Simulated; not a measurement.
# SiNC4SGeH13, a composed functional: a self-consistent calculation at fixed positions

Program: an electronic-structure code (development build), plane waves with its own PAW datasets. The system is an isolated atom, molecule or cluster in a periodic box.

## Input

Lengths are in Å, energies in eV and positions fractional. Keys for the starting density, mixing and convergence are left out.

```yaml
crystal:
  lattice:
    - [15.311788, 0.0, 0.0]
    - [0.0, 16.135641, 0.0]
    - [0.0, 0.0, 21.28508]
  atoms:
    - { symbol: Si, position: [0.49527909, 0.425464231, 0.667091315] }
    - { symbol: "N", position: [0.465298214, 0.522042785, 0.659108408] }
    - { symbol: C, position: [0.467051582, 0.565687596, 0.60075192] }
    - { symbol: S, position: [0.385329333, 0.550625875, 0.54916948] }
    - { symbol: C, position: [0.427063478, 0.549715569, 0.476880231] }
    - { symbol: C, position: [0.463185309, 0.465267156, 0.458307991] }
    - { symbol: Ge, position: [0.531654043, 0.464618311, 0.379338371] }
    - { symbol: C, position: [0.453803843, 0.413335395, 0.317412798] }
    - { symbol: H, position: [0.536927743, 0.38265144, 0.612863368] }
    - { symbol: H, position: [0.486968493, 0.383334678, 0.722806713] }
    - { symbol: H, position: [0.476458163, 0.634344794, 0.611016989] }
    - { symbol: H, position: [0.532926035, 0.55110394, 0.573993746] }
    - { symbol: H, position: [0.48584024, 0.595162355, 0.480873107] }
    - { symbol: H, position: [0.39627462, 0.571481746, 0.441009766] }
    - { symbol: H, position: [0.416124558, 0.41692025, 0.460646427] }
    - { symbol: H, position: [0.511330815, 0.447172565, 0.496684887] }
    - { symbol: H, position: [0.546446801, 0.550188356, 0.362142938] }
    - { symbol: H, position: [0.614670667, 0.421095114, 0.385698039] }
    - { symbol: H, position: [0.425049015, 0.365655206, 0.33810746] }
    - { symbol: H, position: [0.41013894, 0.454925943, 0.297814679] }
    - { symbol: H, position: [0.496620676, 0.386966933, 0.277193287] }
kpoints:
  mp_grid: { grid: [1, 1, 1], shift: [0.0, 0.0, 0.0] }
magnetization:
  spin_polarized: false
scf:
  occupations: { method: fermi_dirac }
  lower_state_search: "off"
hamiltonian:
  pseudopotentials: { kind: paw }
  xc: { exchange: r2scan, correlation: pbe }
basis:
  ecutwfc: 500
```

## Result

- Free energy: -7445.1449 eV per cell, -354.5307 eV per atom (its zero depends on the PAW datasets)
- Energy extrapolated to zero smearing: -7445.1449 eV per cell
- Valence electrons: 58
- k-points at the start of the run: 1
- Spin: not polarised

Electrons near each atom are the smooth valence density's integral over a sphere (radii in Å: Si 1.40, N 1.02, C 1.06, S 1.32, Ge 1.40, H 0.66). The spheres may overlap, only waves up to 11 Å⁻¹ are summed, and the values aren't ionic charges.

| Atom | Electrons |
|---|---|
| Si 1 | 4.43 |
| N 2 | 5.21 |
| C 3 | 4.69 |
| S 4 | 6.15 |
| C 5 | 4.81 |
| C 6 | 4.50 |
| Ge 7 | 13.84 |
| C 8 | 4.59 |
| H 9 | 0.72 |
| H 10 | 0.79 |
| H 11 | 0.84 |
| H 12 | 0.80 |
| H 13 | 0.81 |
| H 14 | 1.06 |
| H 15 | 0.92 |
| H 16 | 0.84 |
| H 17 | 0.76 |
| H 18 | 0.75 |
| H 19 | 1.02 |
| H 20 | 0.95 |
| H 21 | 0.80 |

Long-wave Fourier components of the smooth valence density, as its integral over the cell times exp(-iG·r), in electrons:

| h k l | d, Å | Re | Im |
|---|---|---|---|
| 0 0 1 | 21.285 | -41.7 | -5.23 |
| 0 1 0 | 16.136 | -52.5 | -4.11 |
| 1 0 0 | 15.312 | -53.2 | -7.95 |
| 0 1 1 | 12.858 | 32.4 | 5.43 |
| 0 1 -1 | 12.858 | 43.8 | -4.54 |
| 1 0 1 | 12.430 | 40.2 | 11.5 |
| 1 0 -1 | 12.430 | 35.4 | 1.58 |
| 1 1 0 | 11.107 | 50.1 | 11.4 |
| 1 -1 0 | 11.107 | 46.2 | 2.79 |
| 0 0 2 | 10.643 | 8.37 | 6.90 |
| 1 1 1 | 9.847 | -33.9 | -10.4 |
| 1 1 -1 | 9.847 | -39.4 | -3.02 |
| 1 -1 1 | 9.847 | -40.1 | -10.9 |
| 1 -1 -1 | 9.847 | -24.7 | 0.79 |

This state isn't known to be the ground state.
